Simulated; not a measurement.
# Ir3NTm, a composed functional: a self-consistent calculation at fixed positions

Program: an electronic-structure code (development build), plane waves with its own PAW datasets. The cell is a known structure type with other elements put in, then strained and with its atoms displaced. It was generated, and needn't be a real material.

## Input

Lengths are in Å, energies in eV and positions fractional. Keys for the starting density, mixing and convergence are left out.

```yaml
crystal:
  lattice:
    - [4.278694, -0.0044, 0.001449]
    - [-0.0044, 4.298603, -0.002656]
    - [0.001449, -0.002656, 4.268213]
  atoms:
    - { symbol: Ir, position: [0.014462, 0.494109, 0.501036] }
    - { symbol: Ir, position: [0.500998, 0.999981, 0.524911] }
    - { symbol: Ir, position: [0.498155, 0.50955, 0.985691] }
    - { symbol: "N", position: [0.497048, 0.498037, 0.528442] }
    - { symbol: Tm, position: [0.005368, 0.002019, 0.982478] }
kpoints:
  mp_grid: { grid: [4, 4, 4], shift: [0.5, 0.5, 0.0] }
magnetization:
  spin_polarized: false
scf:
  occupations: { method: fermi_dirac }
  lower_state_search: "off"
hamiltonian:
  pseudopotentials: { kind: paw }
  xc:
    exchange: { pbe: { weight: 1.0, kappa: 0.976, mu: 0.159 } }
    correlation: { pbe: { weight: 1.0, beta: 0.0825 } }
basis:
  ecutwfc: 420
```

## Result

- Free energy: -48706.4401 eV per cell, -9741.2880 eV per atom (its zero depends on the PAW datasets)
- Energy extrapolated to zero smearing: -48706.1698 eV per cell
- Valence electrons: 79
- k-points at the start of the run: 32
- Spin: not polarised

Electrons near each atom are the smooth valence density's integral over a sphere (radii in Å: Ir 1.40, N 1.02, Tm 1.40). The spheres may overlap, only waves up to 11 Å⁻¹ are summed, and the values aren't ionic charges.

| Atom | Electrons |
|---|---|
| Ir 1 | 15.94 |
| Ir 2 | 15.93 |
| Ir 3 | 16.02 |
| N 4 | 5.01 |
| Tm 5 | 21.00 |

Long-wave Fourier components of the smooth valence density, as its integral over the cell times exp(-iG·r), in electrons:

| h k l | d, Å | Re | Im |
|---|---|---|---|
| 0 1 0 | 4.299 | 1.88 | 0.01 |
| 1 0 0 | 4.279 | 1.79 | -1.95 |
| 0 0 1 | 4.268 | 1.90 | 6.02 |
| 1 -1 0 | 3.036 | 9.00 | 1.76 |
| 0 1 -1 | 3.031 | 9.00 | -0.94 |
| 1 1 0 | 3.029 | 8.92 | -0.51 |
| 0 1 1 | 3.027 | 8.95 | 2.58 |
| 1 0 1 | 3.023 | 8.83 | -0.98 |
| 1 0 -1 | 3.021 | 8.67 | 1.52 |
| 1 -1 1 | 2.475 | 34.6 | 0.64 |
| 1 -1 -1 | 2.472 | 34.7 | -2.26 |
| 1 1 -1 | 2.471 | 34.6 | -3.04 |
| 1 1 1 | 2.470 | 34.7 | -0.14 |
| 0 2 0 | 2.149 | 33.9 | -0.55 |

This state isn't known to be the ground state.
